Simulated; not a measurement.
# Cl6Cs2B2, r2SCAN: a self-consistent calculation at fixed positions

Program: an electronic-structure code (development build), plane waves with its own PAW datasets. The cell is a known structure type with other elements put in, at an estimated volume. It was generated, and needn't be a real material.

## Input

Lengths are in Å, energies in eV and positions fractional. Keys for the starting density, mixing and convergence are left out.

```yaml
crystal:
  lattice:
    - [3.492861, 6.049808, 0.0]
    - [-3.492861, 6.049808, 0.0]
    - [0.0, 0.0, 5.821272]
  atoms:
    - { symbol: Cl, position: [0.159, 0.159, 0.25] }
    - { symbol: Cl, position: [0.841, 0.318, 0.75] }
    - { symbol: Cl, position: [0.682, 0.159, 0.25] }
    - { symbol: Cl, position: [0.841, 0.841, 0.75] }
    - { symbol: Cl, position: [0.159, 0.682, 0.25] }
    - { symbol: Cl, position: [0.318, 0.841, 0.75] }
    - { symbol: Cs, position: [0.3333, 0.3334, 0.75] }
    - { symbol: Cs, position: [0.6666, 0.6667, 0.25] }
    - { symbol: B, position: [0.0, 0.0, 0.0] }
    - { symbol: B, position: [0.0, 0.0, 0.5] }
kpoints:
  mp_grid: { grid: [3, 3, 3], shift: [0.0, 0.0, 0.5] }
magnetization:
  spin_polarized: false
scf:
  occupations: { method: fermi_dirac }
  lower_state_search: "off"
hamiltonian:
  pseudopotentials: { kind: paw }
  xc: r2scan
basis:
  ecutwfc: 500
```

## Result

- Free energy: -18192.9841 eV per cell, -1819.2984 eV per atom (its zero depends on the PAW datasets)
- Energy extrapolated to zero smearing: -18192.9383 eV per cell
- Valence electrons: 66
- k-points at the start of the run: 8
- Spin: not polarised

Electrons near each atom are the smooth valence density's integral over a sphere (radii in Å: Cl 1.28, Cs 1.40, B 1.15). The spheres may overlap, only waves up to 11 Å⁻¹ are summed, and the values aren't ionic charges.

| Atom | Electrons |
|---|---|
| Cl 1 | 6.17 |
| Cl 2 | 6.17 |
| Cl 3 | 6.17 |
| Cl 4 | 6.17 |
| Cl 5 | 6.17 |
| Cl 6 | 6.17 |
| Cs 7 | 6.70 |
| Cs 8 | 6.70 |
| B 9 | 2.01 |
| B 10 | 2.01 |

Long-wave Fourier components of the smooth valence density, as its integral over the cell times exp(-iG·r), in electrons:

| h k l | d, Å | Re | Im |
|---|---|---|---|
| 1 0 0 | 6.050 | 5.91 | 0.00 |
| 0 1 0 | 6.050 | 5.91 | 0.00 |
| 1 1 0 | 6.050 | 5.91 | 0.00 |
| 1 0 1 | 4.195 | 0.93 | 0.00 |
| 1 0 -1 | 4.195 | -0.93 | 0.00 |
| 0 1 1 | 4.195 | 0.93 | 0.00 |
| 0 1 -1 | 4.195 | -0.93 | 0.00 |
| 1 1 1 | 4.195 | -0.94 | 0.00 |
| 1 1 -1 | 4.195 | 0.94 | 0.00 |
| 1 -1 0 | 3.493 | 2.19 | 0.00 |
| 2 1 0 | 3.493 | 2.19 | 0.00 |
| 1 2 0 | 3.493 | 2.19 | 0.00 |
| 2 0 0 | 3.025 | -11.3 | 0.00 |
| 0 2 0 | 3.025 | -11.3 | 0.00 |

This state isn't known to be the ground state.
